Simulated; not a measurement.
# Lu2Fe4O8, PBE +U: a self-consistent calculation at fixed positions

Program: an electronic-structure code (development build), plane waves with its own PAW datasets. The cell matches entry 9007824 of the Crystallography Open Database, at 1.005 times its volume per atom.

## Input

Lengths are in Å, energies in eV and positions fractional. Keys for the starting density, mixing and convergence are left out.

```yaml
crystal:
  lattice:
    - [1.72299423, -0.99476551, 16.8797347]
    - [-1.72299423, 0.99477552, 8.43986735]
    - [1.72299423, 2.98431655, 0.0]
  atoms:
    - { symbol: Lu, position: [0.0, 0.0, 0.0] }
    - { symbol: Lu, position: [0.5, 0.0, 0.5] }
    - { symbol: Fe, position: [0.21518, 0.21518, 0.0], spin: 4.0 }
    - { symbol: Fe, position: [0.71518, 0.21518, 0.5], spin: -4.0 }
    - { symbol: Fe, position: [0.28482, 0.78482, 0.5], spin: 4.0 }
    - { symbol: Fe, position: [0.78482, 0.78482, 0.0], spin: -4.0 }
    - { symbol: O, position: [0.1281, 0.1281, 0.0] }
    - { symbol: O, position: [0.6281, 0.1281, 0.5] }
    - { symbol: O, position: [0.3719, 0.8719, 0.5] }
    - { symbol: O, position: [0.8719, 0.8719, 0.0] }
    - { symbol: O, position: [0.2926, 0.2926, 0.0] }
    - { symbol: O, position: [0.7926, 0.2926, 0.5] }
    - { symbol: O, position: [0.2074, 0.7074, 0.5] }
    - { symbol: O, position: [0.7074, 0.7074, 0.0] }
kpoints:
  mp_grid: { grid: [3, 6, 5], shift: [0.5, 0.0, 0.0] }
magnetization:
  spin_polarized: true
scf:
  occupations: { method: fermi_dirac }
hamiltonian:
  pseudopotentials: { kind: paw }
  xc: pbe
  hubbard:
    projectors: all-electron-ortho-atomic
    sites: [{ species: Fe, l: d, u_eff: 1.45 }]
basis:
  ecutwfc: 420
```

## Result

- Free energy: -51931.6589 eV per cell, -3709.4042 eV per atom (its zero depends on the PAW datasets)
- Energy extrapolated to zero smearing: -51931.5646 eV per cell
- Valence electrons: 162
- k-points at the start of the run: 30
- Spin: collinear
- Total spin moment of the cell: about 0.0 μB

Electrons near each atom are the smooth valence density's integral over a sphere (radii in Å: Lu 1.40, Fe 1.40, O 0.95). The spheres may overlap, only waves up to 11 Å⁻¹ are summed, and the values aren't ionic charges. The spin moments are the program's own, from other spheres that don't overlap.

| Atom | Electrons | Spin moment, μB |
|---|---|---|
| Lu 1 | 23.10 | 0.00 |
| Lu 2 | 23.10 | 0.00 |
| Fe 3 | 15.69 | 3.46 |
| Fe 4 | 15.69 | -3.46 |
| Fe 5 | 15.69 | 3.46 |
| Fe 6 | 15.69 | -3.46 |
| O 7 | 5.70 | 0.12 |
| O 8 | 5.70 | -0.12 |
| O 9 | 5.70 | 0.12 |
| O 10 | 5.70 | -0.12 |
| O 11 | 5.76 | 0.09 |
| O 12 | 5.76 | -0.09 |
| O 13 | 5.76 | 0.09 |
| O 14 | 5.76 | -0.09 |

Long-wave Fourier components of the smooth valence density, as its integral over the cell times exp(-iG·r), in electrons:

| h k l | d, Å | Re | Im |
|---|---|---|---|
| 2 1 0 | 8.440 | 9.49 | 0.00 |
| 4 2 0 | 4.220 | 30.2 | 0.00 |
| 1 0 1 | 2.964 | 51.6 | 0.00 |
| 1 0 -1 | 2.964 | 51.6 | 0.00 |
| 0 1 0 | 2.964 | 51.6 | 0.00 |
| 1 1 1 | 2.905 | -22.4 | 0.00 |
| 1 1 -1 | 2.905 | -22.4 | 0.00 |
| 2 0 0 | 2.905 | -22.4 | 0.00 |
| 6 3 0 | 2.813 | 71.5 | 0.00 |
| 3 1 -1 | 2.699 | 50.8 | 0.00 |
| 3 1 1 | 2.699 | 50.8 | 0.00 |
| 2 2 0 | 2.699 | 51.0 | 0.00 |
| 3 2 -1 | 2.571 | 41.7 | 0.00 |
| 3 2 1 | 2.571 | 41.7 | 0.00 |

This state isn't known to be the ground state.
